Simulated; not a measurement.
# BiKF6, r2SCAN: a self-consistent calculation at fixed positions

Program: an electronic-structure code (development build), plane waves with its own PAW datasets. The cell is a known structure type with other elements put in, at an estimated volume, with no exact symmetry. It was generated, and needn't be a real material.

## Input

Lengths are in Å, energies in eV and positions fractional. Keys for the starting density, mixing and convergence are left out.

```yaml
crystal:
  lattice:
    - [3.78877656, 2.13833154, 2.49312908]
    - [-3.84323045, 2.18325209, 2.53494872]
    - [0.01167515, -4.42030807, 2.5976101]
  atoms:
    - { symbol: Bi, position: [0.998611, 0.009916, 0.009918] }
    - { symbol: K, position: [0.499744, 0.499769, 0.483743] }
    - { symbol: F, position: [0.666925, 0.790443, 0.117838] }
    - { symbol: F, position: [0.094052, 0.709938, 0.814824] }
    - { symbol: F, position: [0.747314, 0.111946, 0.710458] }
    - { symbol: F, position: [0.266336, 0.199728, 0.894892] }
    - { symbol: F, position: [0.875488, 0.285385, 0.194091] }
    - { symbol: F, position: [0.244008, 0.918636, 0.301041] }
kpoints:
  mp_grid: { grid: [4, 4, 4], shift: [0.0, 0.5, 0.5] }
magnetization:
  spin_polarized: false
scf:
  occupations: { method: fermi_dirac }
  lower_state_search: "off"
hamiltonian:
  pseudopotentials: { kind: paw }
  xc: r2scan
basis:
  ecutwfc: 500
```

## Result

- Free energy: -18811.5517 eV per cell, -2351.4440 eV per atom (its zero depends on the PAW datasets)
- Energy extrapolated to zero smearing: -18811.5517 eV per cell
- Valence electrons: 66
- k-points at the start of the run: 32
- Spin: not polarised

Electrons near each atom are the smooth valence density's integral over a sphere (radii in Å: Bi 1.40, K 1.40, F 0.96). The spheres may overlap, only waves up to 11 Å⁻¹ are summed, and the values aren't ionic charges.

| Atom | Electrons |
|---|---|
| Bi 1 | 14.29 |
| K 2 | 7.79 |
| F 3 | 6.72 |
| F 4 | 6.80 |
| F 5 | 6.73 |
| F 6 | 6.92 |
| F 7 | 6.84 |
| F 8 | 6.76 |

Long-wave Fourier components of the smooth valence density, as its integral over the cell times exp(-iG·r), in electrons:

| h k l | d, Å | Re | Im |
|---|---|---|---|
| 0 0 1 | 5.045 | 15.3 | -1.79 |
| 0 1 0 | 4.998 | 15.4 | -1.60 |
| 1 0 0 | 4.921 | 10.3 | 0.31 |
| 0 1 -1 | 3.823 | 10.9 | 0.08 |
| 1 -1 0 | 3.816 | 8.81 | 0.85 |
| 1 0 -1 | 3.783 | 13.3 | -2.18 |
| 0 1 1 | 3.329 | 15.8 | -0.88 |
| 1 0 1 | 3.310 | 17.1 | 1.66 |
| 1 1 0 | 3.262 | 14.2 | -3.05 |
| 1 -1 1 | 3.046 | 9.54 | 0.57 |
| 1 -1 -1 | 3.041 | 6.60 | 2.88 |
| 1 1 -1 | 2.993 | 12.4 | -0.45 |
| 1 1 1 | 2.541 | -21.4 | -2.31 |
| 0 0 2 | 2.523 | -3.24 | 0.94 |

This state isn't known to be the ground state.
